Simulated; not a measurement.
# Sb2Zn2Hg4, PBE with spin-orbit coupling: a self-consistent calculation at fixed positions

Program: an electronic-structure code (development build), plane waves with its own PAW datasets. The cell is a known structure type with other elements put in, at an estimated volume. It was generated, and needn't be a real material.

## Input

Lengths are in Å, energies in eV and positions fractional. Keys for the starting density, mixing and convergence are left out.

```yaml
crystal:
  lattice:
    - [5.019026, 4.051279, 0.0]
    - [5.019026, -4.051279, 0.0]
    - [0.0, 0.0, -6.00632]
  atoms:
    - { symbol: Sb, position: [0.76858, 0.23142, 0.75] }
    - { symbol: Sb, position: [0.23142, 0.76858, 0.25] }
    - { symbol: Zn, position: [0.5, 0.5, 0.0] }
    - { symbol: Zn, position: [0.5, 0.5, 0.5] }
    - { symbol: Hg, position: [0.31534, 0.03424, 0.75] }
    - { symbol: Hg, position: [0.68466, 0.96576, 0.25] }
    - { symbol: Hg, position: [0.03424, 0.31534, 0.25] }
    - { symbol: Hg, position: [0.96576, 0.68466, 0.75] }
kpoints:
  mp_grid: { grid: [3, 3, 3], shift: [0.0, 0.0, 0.5] }
magnetization:
  noncollinear: true
  spin_orbit: true
scf:
  occupations: { method: fermi_dirac }
hamiltonian:
  pseudopotentials: { kind: paw_fr }
  xc: pbe
basis:
  ecutwfc: 420
```

## Result

- Free energy: -75026.7396 eV per cell, -9378.3424 eV per atom (its zero depends on the PAW datasets)
- Energy extrapolated to zero smearing: -75026.7070 eV per cell
- Valence electrons: 134
- k-points at the start of the run: 8
- Spin: spinor wavefunctions, with every site's spin moment under 0.01 μB

Electrons near each atom are the smooth valence density's integral over a sphere (radii in Å: Sb 1.40, Zn 1.40, Hg 1.40). The spheres may overlap, only waves up to 11 Å⁻¹ are summed, and the values aren't ionic charges.

| Atom | Electrons |
|---|---|
| Sb 1 | 13.00 |
| Sb 2 | 13.00 |
| Zn 3 | 11.09 |
| Zn 4 | 11.09 |
| Hg 5 | 18.47 |
| Hg 6 | 18.47 |
| Hg 7 | 18.47 |
| Hg 8 | 18.47 |

Long-wave Fourier components of the smooth valence density, as its integral over the cell times exp(-iG·r), in electrons:

| h k l | d, Å | Re | Im |
|---|---|---|---|
| 0 1 0 | 6.305 | 1.90 | 0.00 |
| 1 0 0 | 6.305 | 1.90 | 0.00 |
| 1 1 0 | 5.019 | 5.65 | 0.00 |
| 0 1 1 | 4.349 | 0.30 | 0.00 |
| 0 1 -1 | 4.349 | -0.30 | 0.00 |
| 1 0 1 | 4.349 | -0.30 | 0.00 |
| 1 0 -1 | 4.349 | 0.30 | 0.00 |
| 1 -1 0 | 4.051 | -13.9 | 0.00 |
| 1 -1 1 | 3.359 | 49.2 | 0.00 |
| 1 -1 -1 | 3.359 | -49.2 | 0.00 |
| 0 2 0 | 3.152 | 5.27 | 0.00 |
| 2 0 0 | 3.152 | 5.27 | 0.00 |
| 1 2 0 | 3.093 | -47.2 | 0.00 |
| 2 1 0 | 3.093 | -47.2 | 0.00 |

This state isn't known to be the ground state.
